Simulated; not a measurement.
# Te2, PBEsol: a self-consistent calculation at fixed positions

Program: an electronic-structure code (development build), plane waves with its own PAW datasets. The system is an isolated atom, molecule or cluster in a periodic box.

## Input

Lengths are in Å, energies in eV and positions fractional. Keys for the starting density, mixing and convergence are left out.

```yaml
crystal:
  lattice:
    - [11.389868, 0.0, 0.0]
    - [0.0, 10.372727, 0.0]
    - [0.0, 0.0, 12.368077]
  atoms:
    - { symbol: Te, position: [0.089039, 0.888337, 0.057378] }
    - { symbol: Te, position: [0.349942, 0.762536, 0.207774] }
kpoints:
  mp_grid: { grid: [1, 1, 1], shift: [0.0, 0.0, 0.0] }
magnetization:
  spin_polarized: false
scf:
  occupations: { method: fermi_dirac }
  lower_state_search: "off"
hamiltonian:
  pseudopotentials: { kind: paw }
  xc: pbesol
basis:
  ecutwfc: 420
```

## Result

- Free energy: -13798.1317 eV per cell, -6899.0658 eV per atom (its zero depends on the PAW datasets)
- Energy extrapolated to zero smearing: -13797.9657 eV per cell
- Valence electrons: 32
- k-points at the start of the run: 1
- Spin: not polarised

Electrons near each atom are the smooth valence density's integral over a sphere (radii in Å: Te 1.40). The spheres may overlap, only waves up to 11 Å⁻¹ are summed, and the values aren't ionic charges.

| Atom | Electrons |
|---|---|
| Te 1 | 13.78 |
| Te 2 | 13.78 |

Long-wave Fourier components of the smooth valence density, as its integral over the cell times exp(-iG·r), in electrons:

| h k l | d, Å | Re | Im |
|---|---|---|---|
| 0 0 1 | 12.368 | 18.4 | -20.3 |
| 1 0 0 | 11.390 | 3.99 | -20.5 |
| 0 1 0 | 10.373 | 12.7 | 24.8 |
| 1 0 1 | 8.378 | -4.93 | -6.61 |
| 1 0 -1 | 8.378 | 23.6 | -14.3 |
| 0 1 1 | 7.948 | 28.0 | 7.56 |
| 0 1 -1 | 7.948 | -6.64 | 17.7 |
| 1 1 0 | 7.669 | 25.3 | -7.33 |
| 1 -1 0 | 7.669 | -8.03 | -6.31 |
| 1 1 1 | 6.518 | 7.68 | -15.7 |
| 1 1 -1 | 6.518 | 23.7 | 14.5 |
| 1 -1 1 | 6.518 | 3.05 | -0.52 |
| 1 -1 -1 | 6.518 | -1.48 | -20.5 |
| 0 0 2 | 6.184 | -1.54 | -16.1 |

This state isn't known to be the ground state.
